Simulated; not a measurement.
# Te4Se4Ho4, PBE +U: a self-consistent calculation at fixed positions

Program: an electronic-structure code (development build), plane waves with its own PAW datasets. The cell is a known structure type with other elements put in, at an estimated volume. It was generated, and needn't be a real material.

## Input

Lengths are in Å, energies in eV and positions fractional. Keys for the starting density, mixing and convergence are left out.

```yaml
crystal:
  lattice:
    - [4.31163894, 4.31163894, 0.0]
    - [4.31163894, -4.31163894, 0.0]
    - [0.0, 0.0, 7.80969262]
  atoms:
    - { symbol: Te, position: [0.0, 0.75, 0.0] }
    - { symbol: Te, position: [0.5, 0.25, 0.0] }
    - { symbol: Te, position: [0.0, 0.25, 0.0] }
    - { symbol: Te, position: [0.5, 0.75, 0.0] }
    - { symbol: Se, position: [0.25, 0.0, 0.6448] }
    - { symbol: Se, position: [0.75, 0.5, 0.6448] }
    - { symbol: Se, position: [0.25, 0.5, 0.3552] }
    - { symbol: Se, position: [0.75, 0.0, 0.3552] }
    - { symbol: Ho, position: [0.25, 0.0, 0.22861] }
    - { symbol: Ho, position: [0.75, 0.5, 0.22861] }
    - { symbol: Ho, position: [0.25, 0.5, 0.77139] }
    - { symbol: Ho, position: [0.75, 0.0, 0.77139] }
kpoints:
  mp_grid: { grid: [3, 3, 3], shift: [0.5, 0.5, 0.5] }
magnetization:
  spin_polarized: true
scf:
  occupations: { method: fermi_dirac }
hamiltonian:
  pseudopotentials: { kind: paw }
  xc: pbe
  hubbard: { projectors: atomic, sites: [{ species: Ho, l: f, u_eff: 4.19 }] }
basis:
  ecutwfc: 420
```

## Result

- Free energy: -95079.2281 eV per cell, -7923.2690 eV per atom (its zero depends on the PAW datasets)
- Energy extrapolated to zero smearing: -95079.1075 eV per cell
- Valence electrons: 212
- k-points at the start of the run: 14 (the crystal's symmetry wasn't imposed)
- Spin: collinear

Electrons near each atom are the smooth valence density's integral over a sphere (radii in Å: Te 1.40, Se 1.40, Ho 1.40). The spheres may overlap, only waves up to 11 Å⁻¹ are summed, and the values aren't ionic charges. The spin moments are the program's own, from other spheres that don't overlap.

| Atom | Electrons | Spin moment, μB |
|---|---|---|
| Te 1 | 14.46 | -0.04 |
| Te 2 | 14.46 | -0.04 |
| Te 3 | 14.46 | -0.04 |
| Te 4 | 14.46 | -0.04 |
| Se 5 | 14.97 | -0.03 |
| Se 6 | 14.97 | -0.03 |
| Se 7 | 14.97 | -0.04 |
| Se 8 | 14.97 | -0.03 |
| Ho 9 | 18.98 | 3.88 |
| Ho 10 | 18.98 | 3.88 |
| Ho 11 | 18.98 | 3.88 |
| Ho 12 | 18.98 | 3.88 |

Long-wave Fourier components of the smooth valence density, as its integral over the cell times exp(-iG·r), in electrons:

| h k l | d, Å | Re | Im |
|---|---|---|---|
| 0 0 1 | 7.810 | 31.6 | 0.00 |
| 0 0 2 | 3.905 | -27.1 | 0.00 |
| 1 1 1 | 3.775 | -21.7 | 0.00 |
| 1 1 -1 | 3.775 | 21.7 | 0.00 |
| 1 -1 1 | 3.775 | -21.7 | 0.00 |
| 1 -1 -1 | 3.775 | 21.7 | 0.00 |
| 0 2 0 | 3.049 | 60.0 | 0.00 |
| 2 0 0 | 3.049 | -60.1 | 0.00 |
| 1 1 2 | 2.894 | -55.6 | 0.00 |
| 1 1 -2 | 2.894 | 55.6 | 0.00 |
| 1 -1 2 | 2.894 | -55.6 | 0.00 |
| 1 -1 -2 | 2.894 | 55.6 | 0.00 |
| 0 2 1 | 2.840 | -54.6 | 0.00 |
| 0 2 -1 | 2.840 | -54.6 | 0.00 |

This state isn't known to be the ground state. An open f shell has many self-consistent states, and a run often ends in a higher one.
